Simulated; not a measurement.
# Ag2O2Ni, r2SCAN0: a self-consistent calculation at fixed positions

Program: an electronic-structure code (development build), plane waves with its own PAW datasets. The cell matches entry 1528977 of the Crystallography Open Database, at 1.024 times its volume per atom.

## Input

Lengths are in Å, energies in eV and positions fractional. Keys for the starting density, mixing and convergence are left out.

```yaml
crystal:
  lattice:
    - [1.46919702, 0.84824215, 8.09539707]
    - [-1.46919702, 0.84824215, 8.09539707]
    - [0.0, -1.69648431, 8.09539707]
  atoms:
    - { symbol: Ag, position: [0.2137, 0.2137, 0.2137], spin: 0.0 }
    - { symbol: Ag, position: [0.7863, 0.7863, 0.7863], spin: 0.0 }
    - { symbol: O, position: [0.3762, 0.3762, 0.3762], spin: 0.0 }
    - { symbol: O, position: [0.6238, 0.6238, 0.6238], spin: 0.0 }
    - { symbol: Ni, position: [0.0, 0.0, 0.0], spin: 2.0 }
kpoints:
  mp_grid: { grid: [4, 4, 4], shift: [0, 0, 0] }
magnetization:
  spin_polarized: true
scf:
  occupations: { method: fermi_dirac }
hamiltonian:
  pseudopotentials: { kind: paw }
  xc: r2scan0
basis:
  ecutwfc: 500
```

## Result

The hybrid ran on the mesh above. Its free energy and density were then corrected to a 7×7×7 mesh, by adding the change that an r2SCAN run showed between the two meshes.

- Free energy: -22183.5727 eV per cell, -4436.7145 eV per atom (its zero depends on the PAW datasets)
- Valence electrons: 68
- k-points at the start of the run: 13
- Spin: collinear
- Total spin moment of the cell: about 1.1 μB

Electrons near each atom are the smooth valence density's integral over a sphere (radii in Å: Ag 1.40, O 0.95, Ni 1.38). The spheres may overlap, only waves up to 11 Å⁻¹ are summed, and the values aren't ionic charges. The spin moments are the program's own, from other spheres that don't overlap.

| Atom | Electrons | Spin moment, μB |
|---|---|---|
| Ag 1 | 18.01 | -0.01 |
| Ag 2 | 18.01 | -0.01 |
| O 3 | 5.67 | -0.20 |
| O 4 | 5.67 | -0.20 |
| Ni 5 | 18.07 | 1.43 |

Long-wave Fourier components of the smooth valence density, as its integral over the cell times exp(-iG·r), in electrons:

| h k l | d, Å | Re | Im |
|---|---|---|---|
| 1 1 1 | 8.095 | 2.61 | 0.00 |
| 2 2 2 | 4.048 | 8.69 | 0.00 |
| 3 3 3 | 2.699 | 27.0 | 0.00 |
| 0 0 1 | 2.531 | 11.7 | 0.00 |
| 1 0 0 | 2.531 | 11.7 | 0.00 |
| 0 1 0 | 2.531 | 11.7 | 0.00 |
| 1 0 1 | 2.491 | -7.16 | 0.00 |
| 1 1 0 | 2.491 | -7.16 | 0.00 |
| 0 1 1 | 2.491 | -7.16 | 0.00 |
| 1 1 2 | 2.347 | 16.9 | 0.00 |
| 2 1 1 | 2.347 | 16.9 | 0.00 |
| 1 2 1 | 2.347 | 16.9 | 0.00 |
| 2 1 2 | 2.254 | 34.4 | 0.00 |
| 2 2 1 | 2.254 | 34.4 | 0.00 |

This state isn't known to be the ground state.
